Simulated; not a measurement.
# Lu2O6B2, r2SCAN: a self-consistent calculation at fixed positions

Program: an electronic-structure code (development build), plane waves with its own PAW datasets. The cell is a known structure type with other elements put in, at an estimated volume, with no exact symmetry. It was generated, and needn't be a real material.

## Input

Lengths are in Å, energies in eV and positions fractional. Keys for the starting density, mixing and convergence are left out.

```yaml
crystal:
  lattice:
    - [2.37510862, 4.08014034, 0.0936683]
    - [-2.49296997, 4.14818679, 0.00380983]
    - [-2.35489091, 1.46728296, 5.21407789]
  atoms:
    - { symbol: Lu, position: [0.009757, 0.003517, 0.993329] }
    - { symbol: Lu, position: [0.489312, 0.996331, 0.499883] }
    - { symbol: O, position: [0.989649, 0.771102, 0.747746] }
    - { symbol: O, position: [0.240474, 0.220377, 0.754194] }
    - { symbol: O, position: [0.520153, 0.499093, 0.752511] }
    - { symbol: O, position: [0.016776, 0.230274, 0.252317] }
    - { symbol: O, position: [0.758883, 0.754905, 0.261788] }
    - { symbol: O, position: [0.485793, 0.490546, 0.241993] }
    - { symbol: B, position: [0.258606, 0.500906, 0.73404] }
    - { symbol: B, position: [0.733789, 0.511779, 0.244321] }
kpoints:
  mp_grid: { grid: [5, 5, 4], shift: [0.0, 0.5, 0.0] }
magnetization:
  spin_polarized: false
scf:
  occupations: { method: gaussian, width: 0.2553 }
  lower_state_search: "off"
hamiltonian:
  pseudopotentials: { kind: paw }
  xc: r2scan
basis:
  ecutwfc: 500
```

## Result

- Free energy: -33227.6772 eV per cell, -3322.7677 eV per atom (its zero depends on the PAW datasets)
- Energy extrapolated to zero smearing: -33227.6772 eV per cell
- Valence electrons: 92
- k-points at the start of the run: 51
- Spin: not polarised

Electrons near each atom are the smooth valence density's integral over a sphere (radii in Å: Lu 1.40, O 0.95, B 1.15). The spheres may overlap, only waves up to 11 Å⁻¹ are summed, and the values aren't ionic charges.

| Atom | Electrons |
|---|---|
| Lu 1 | 23.18 |
| Lu 2 | 23.09 |
| O 3 | 5.99 |
| O 4 | 6.05 |
| O 5 | 6.11 |
| O 6 | 6.00 |
| O 7 | 6.06 |
| O 8 | 6.11 |
| B 9 | 6.27 |
| B 10 | 6.68 |

Long-wave Fourier components of the smooth valence density, as the integral over the cell of the density times exp(-iG·r), in electrons:

| h k l | d, Å | Re | Im |
|---|---|---|---|
| 0 0 1 | 5.239 | -0.20 | 0.85 |
| 0 1 1 | 4.074 | -0.47 | 0.24 |
| 1 0 0 | 4.043 | 0.44 | -2.54 |
| 1 1 0 | 3.954 | 0.68 | -4.10 |
| 0 1 0 | 3.764 | 27.5 | -0.11 |
| 1 1 1 | 3.680 | 28.4 | 1.18 |
| 1 0 -1 | 3.594 | 26.0 | -1.16 |
| 1 0 1 | 2.913 | 42.9 | 0.58 |
| 0 1 2 | 2.853 | 42.1 | 2.24 |
| 1 1 -1 | 2.807 | 41.6 | -1.10 |
| 0 0 2 | 2.619 | 4.71 | 1.63 |
| 0 1 -1 | 2.550 | -0.08 | -2.43 |
| 1 1 2 | 2.527 | -0.07 | -1.94 |
| 1 0 -2 | 2.450 | 0.06 | -3.49 |

This state isn't known to be the ground state.
